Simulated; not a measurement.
# Ge4Ru2Tb4, r2SCAN: a self-consistent calculation at fixed positions

Program: an electronic-structure code (development build), plane waves with its own PAW datasets. The cell matches entry 1525704 of the Crystallography Open Database, at 0.996 times its volume per atom.

## Input

Lengths are in Å, energies in eV and positions fractional. Keys for the starting density, mixing and convergence are left out.

```yaml
crystal:
  lattice:
    - [0.0, 4.266353, 0.0]
    - [5.382504, -2.133176, 0.0]
    - [-0.540333, 2.133176, -8.943461]
  atoms:
    - { symbol: Ge, position: [0.1442, 0.2288, 0.9404] }
    - { symbol: Ge, position: [0.8558, 0.7712, 0.0596] }
    - { symbol: Ru, position: [0.7728, 0.4146, 0.869] }
    - { symbol: Ru, position: [0.2272, 0.5854, 0.131] }
    - { symbol: Tb, position: [0.3138, 0.242, 0.6144] }
    - { symbol: Tb, position: [0.6862, 0.758, 0.3856] }
    - { symbol: Tb, position: [0.5027, 0.8313, 0.8259] }
    - { symbol: Tb, position: [0.4973, 0.1687, 0.1741] }
    - { symbol: Ge, position: [0.0056, 0.639, 0.6278] }
    - { symbol: Ge, position: [0.9944, 0.361, 0.3722] }
kpoints:
  mp_grid: { grid: [5, 4, 2], shift: [0.0, 0.0, 0.0] }
magnetization:
  spin_polarized: false
scf:
  occupations: { method: gaussian, width: 0.0191 }
  lower_state_search: standard
hamiltonian:
  pseudopotentials: { kind: paw }
  xc: r2scan
basis:
  ecutwfc: 500
```

## Result

- Free energy: -68806.0185 eV per cell, -6880.6019 eV per atom (its zero depends on the PAW datasets)
- Energy extrapolated to zero smearing: -68806.0175 eV per cell
- Valence electrons: 164
- k-points at the start of the run: 22
- Spin: not polarised

Electrons near each atom are the smooth valence density's integral over a sphere (radii in Å: Ge 1.40, Ru 1.40, Tb 1.40). The spheres may overlap, only waves up to 11 Å⁻¹ are summed, and the values aren't ionic charges.

| Atom | Electrons |
|---|---|
| Ge 1 | 13.38 |
| Ge 2 | 13.38 |
| Ru 3 | 15.34 |
| Ru 4 | 15.34 |
| Tb 5 | 16.81 |
| Tb 6 | 16.81 |
| Tb 7 | 16.83 |
| Tb 8 | 16.83 |
| Ge 9 | 13.19 |
| Ge 10 | 13.19 |

Long-wave Fourier components of the smooth valence density, as its integral over the cell times exp(-iG·r), in electrons:

| h k l | d, Å | Re | Im |
|---|---|---|---|
| 0 0 1 | 8.944 | 16.4 | 0.00 |
| 0 1 0 | 5.373 | -19.0 | 0.00 |
| 0 1 -1 | 4.733 | 2.39 | 0.00 |
| 0 1 1 | 4.488 | 5.70 | 0.00 |
| 0 0 2 | 4.472 | 1.01 | 0.00 |
| 1 -1 1 | 3.890 | 0.92 | 0.00 |
| 1 0 0 | 3.890 | 0.91 | 0.00 |
| 1 -1 0 | 3.853 | 1.04 | 0.00 |
| 1 0 1 | 3.853 | 1.04 | 0.00 |
| 0 1 -2 | 3.544 | -0.97 | 0.00 |
| 0 1 2 | 3.339 | -4.87 | 0.00 |
| 1 0 -1 | 3.336 | -10.4 | 0.00 |
| 1 -1 2 | 3.336 | -10.4 | 0.00 |
| 1 -1 -1 | 3.268 | -12.1 | 0.00 |

This state isn't known to be the ground state.
